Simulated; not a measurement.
# Cu2Au4H4, r2SCAN +U: a self-consistent calculation at fixed positions

Program: an electronic-structure code (development build), plane waves with its own PAW datasets. The cell is a known structure type with other elements put in, then strained and with its atoms displaced. It was generated, and needn't be a real material.

## Input

Lengths are in Å, energies in eV and positions fractional. Keys for the starting density, mixing and convergence are left out.

```yaml
crystal:
  lattice:
    - [3.379518, -0.001776, 0.019266]
    - [1.69295, -6.365759, 0.119226]
    - [-0.034362, 0.108763, -6.35212]
  atoms:
    - { symbol: Cu, position: [0.215993, 0.637843, 0.751647] }
    - { symbol: Cu, position: [0.822785, 0.339607, 0.244449] }
    - { symbol: Au, position: [0.517533, 0.907767, 0.742772] }
    - { symbol: Au, position: [0.436101, 0.121606, 0.26905] }
    - { symbol: Au, position: [0.796283, 0.401249, 0.807994] }
    - { symbol: Au, position: [0.242958, 0.610652, 0.308908] }
    - { symbol: H, position: [0.469822, 0.001884, 0.584172] }
    - { symbol: H, position: [0.514761, 0.995231, 0.086917] }
    - { symbol: H, position: [0.909933, 0.185022, 0.816411] }
    - { symbol: H, position: [0.090405, 0.803406, 0.327834] }
kpoints:
  mp_grid: { grid: [6, 3, 3], shift: [0.0, 0.0, 0.0] }
magnetization:
  spin_polarized: false
scf:
  occupations: { method: tetrahedron }
  lower_state_search: "off"
hamiltonian:
  pseudopotentials: { kind: paw }
  xc: r2scan
  hubbard:
    projectors: all-electron-ortho-atomic
    sites: [{ species: Cu, l: d, u_eff: 2.54 }]
basis:
  ecutwfc: 500
```

## Result

- Free energy: -65966.8833 eV per cell, -6596.6883 eV per atom (its zero depends on the PAW datasets)
- Valence electrons: 118
- k-points at the start of the run: 28
- Spin: not polarised

Electrons near each atom are the smooth valence density's integral over a sphere (radii in Å: Cu 1.40, Au 1.40, H 0.66). The spheres may overlap, only waves up to 11 Å⁻¹ are summed, and the values aren't ionic charges.

| Atom | Electrons |
|---|---|
| Cu 1 | 19.14 |
| Cu 2 | 19.35 |
| Au 3 | 18.33 |
| Au 4 | 18.35 |
| Au 5 | 18.26 |
| Au 6 | 18.29 |
| H 7 | 1.36 |
| H 8 | 0.89 |
| H 9 | 0.91 |
| H 10 | 1.19 |

Eigenvalues of the Hubbard occupation matrices (for one spin):

- Cu 1 3d: 0.96 0.98 0.99 0.99 0.99
- Cu 2 3d: 0.96 0.99 0.99 0.99 1.00

Long-wave Fourier components of the smooth valence density, as its integral over the cell times exp(-iG·r), in electrons:

| h k l | d, Å | Re | Im |
|---|---|---|---|
| 0 1 0 | 6.362 | -19.0 | -2.87 |
| 0 0 1 | 6.349 | -2.14 | 0.16 |
| 0 1 -1 | 4.573 | 24.4 | -6.14 |
| 0 1 1 | 4.419 | -29.1 | -7.54 |
| 1 1 0 | 3.267 | 5.68 | -4.02 |
| 1 0 0 | 3.265 | -10.1 | -5.31 |
| 0 2 0 | 3.181 | 2.96 | -2.81 |
| 0 0 2 | 3.175 | -72.4 | 17.1 |
| 1 1 -1 | 2.928 | -3.92 | -6.55 |
| 1 0 -1 | 2.906 | 2.91 | 10.8 |
| 1 0 1 | 2.902 | 3.04 | 7.52 |
| 0 2 -1 | 2.884 | 14.1 | -0.96 |
| 1 1 1 | 2.882 | 5.45 | -8.99 |
| 0 1 -2 | 2.880 | 12.3 | 13.7 |

This state isn't known to be the ground state.
